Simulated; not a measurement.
# Tl3Tb, r2SCAN: a self-consistent calculation at fixed positions

Program: an electronic-structure code (development build), plane waves with its own PAW datasets. The cell is a known structure type with other elements put in, at an estimated volume. It was generated, and needn't be a real material.

## Input

Lengths are in Å, energies in eV and positions fractional. Keys for the starting density, mixing and convergence are left out.

```yaml
crystal:
  lattice:
    - [4.716339, 0.0, 0.0]
    - [0.0, 4.716339, 0.0]
    - [0.0, 0.0, 4.716339]
  atoms:
    - { symbol: Tl, position: [0.0, 0.5, 0.5] }
    - { symbol: Tl, position: [0.5, 0.0, 0.5] }
    - { symbol: Tl, position: [0.5, 0.5, 0.0] }
    - { symbol: Tb, position: [0.0, 0.0, 0.0] }
kpoints:
  mp_grid: { grid: [4, 4, 4], shift: [0.0, 0.0, 0.0] }
magnetization:
  spin_polarized: false
scf:
  occupations: { method: fermi_dirac }
  lower_state_search: standard
hamiltonian:
  pseudopotentials: { kind: paw }
  xc: r2scan
basis:
  ecutwfc: 500
```

## Result

- Free energy: -44328.5318 eV per cell, -11082.1330 eV per atom (its zero depends on the PAW datasets)
- Energy extrapolated to zero smearing: -44328.4480 eV per cell
- Valence electrons: 58
- k-points at the start of the run: 36 (the crystal's symmetry wasn't imposed)
- Spin: not polarised

Electrons near each atom are the smooth valence density's integral over a sphere (radii in Å: Tl 1.40, Tb 1.40). The spheres may overlap, only waves up to 11 Å⁻¹ are summed, and the values aren't ionic charges.

| Atom | Electrons |
|---|---|
| Tl 1 | 11.36 |
| Tl 2 | 11.36 |
| Tl 3 | 11.36 |
| Tb 4 | 16.77 |

Long-wave Fourier components of the smooth valence density, as its integral over the cell times exp(-iG·r), in electrons:

| h k l | d, Å | Re | Im |
|---|---|---|---|
| 0 0 1 | 4.716 | 5.19 | 0.00 |
| 0 1 0 | 4.716 | 5.19 | 0.00 |
| 1 0 0 | 4.716 | 5.19 | 0.00 |
| 0 1 1 | 3.335 | 4.70 | 0.00 |
| 0 1 -1 | 3.335 | 4.70 | 0.00 |
| 1 0 1 | 3.335 | 4.70 | 0.00 |
| 1 0 -1 | 3.335 | 4.70 | 0.00 |
| 1 1 0 | 3.335 | 4.70 | 0.00 |
| 1 -1 0 | 3.335 | 4.70 | 0.00 |
| 1 1 1 | 2.723 | 29.2 | 0.00 |
| 1 1 -1 | 2.723 | 29.2 | 0.00 |
| 1 -1 1 | 2.723 | 29.2 | 0.00 |
| 1 -1 -1 | 2.723 | 29.2 | 0.00 |
| 0 0 2 | 2.358 | 24.5 | 0.00 |

This state isn't known to be the ground state.
